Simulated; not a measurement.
# Pd8, PBE: a self-consistent calculation at fixed positions

Program: an electronic-structure code (development build), plane waves with its own PAW datasets. The cell is a slab in vacuum. It was generated, and needn't be a real material.

## Input

Lengths are in Å, energies in eV and positions fractional. Keys for the starting density, mixing and convergence are left out.

```yaml
crystal:
  lattice:
    - [2.637242, 0.0, 0.0]
    - [1.332656, 2.518743, 0.0]
    - [0.0, 0.0, 32.44039544]
  atoms:
    - { symbol: Pd, position: [0.215934, 0.151237, 0.262019] }
    - { symbol: Pd, position: [0.557609, 0.486391, 0.32959594] }
    - { symbol: Pd, position: [0.966296, 0.854762, 0.40138657] }
    - { symbol: Pd, position: [0.338096, 0.194566, 0.46958248] }
    - { symbol: Pd, position: [0.732553, 0.521586, 0.53625178] }
    - { symbol: Pd, position: [0.082013, 0.871099, 0.60392656] }
    - { symbol: Pd, position: [0.419538, 0.207527, 0.67218737] }
    - { symbol: Pd, position: [0.824421, 0.544654, 0.737981] }
kpoints:
  mp_grid: { grid: [8, 7, 1], shift: [0.0, 0.0, 0.0] }
magnetization:
  spin_polarized: false
scf:
  occupations: { method: fermi_dirac }
  lower_state_search: "off"
hamiltonian:
  pseudopotentials: { kind: paw }
  xc: pbe
efield:
  axis: 3
  dipole_correction: true
basis:
  ecutwfc: 420
```

## Result

- Free energy: -55781.4121 eV per cell, -6972.6765 eV per atom (its zero depends on the PAW datasets)
- Energy extrapolated to zero smearing: -55781.1861 eV per cell
- Valence electrons: 144
- k-points at the start of the run: 29
- Spin: not polarised

Electrons near each atom are the smooth valence density's integral over a sphere (radii in Å: Pd 1.40). The spheres may overlap, only waves up to 11 Å⁻¹ are summed, and the values aren't ionic charges.

| Atom | Electrons |
|---|---|
| Pd 1 | 17.24 |
| Pd 2 | 17.34 |
| Pd 3 | 17.34 |
| Pd 4 | 17.42 |
| Pd 5 | 17.43 |
| Pd 6 | 17.39 |
| Pd 7 | 17.42 |
| Pd 8 | 17.28 |

Long-wave Fourier components of the smooth valence density, as its integral over the cell times exp(-iG·r), in electrons:

| h k l | d, Å | Re | Im |
|---|---|---|---|
| 0 0 1 | 32.440 | -83.6 | 1.22 |
| 0 0 2 | 16.220 | -11.7 | -1.31 |
| 0 0 3 | 10.813 | 25.8 | 0.39 |
| 0 0 4 | 8.110 | 13.5 | 0.51 |
| 0 0 5 | 6.488 | -16.0 | -0.65 |
| 0 0 6 | 5.407 | -11.9 | 0.34 |
| 0 0 7 | 4.634 | 10.1 | -0.12 |
| 0 0 8 | 4.055 | 11.2 | -0.09 |
| 0 0 9 | 3.604 | -5.32 | 0.73 |
| 0 0 10 | 3.244 | -11.5 | -1.52 |
| 0 0 11 | 2.949 | -2.02 | 1.14 |
| 0 0 12 | 2.703 | 20.7 | 1.49 |
| 0 1 0 | 2.519 | -4.56 | -8.67 |
| 0 1 1 | 2.511 | -5.26 | -5.42 |

This state isn't known to be the ground state.
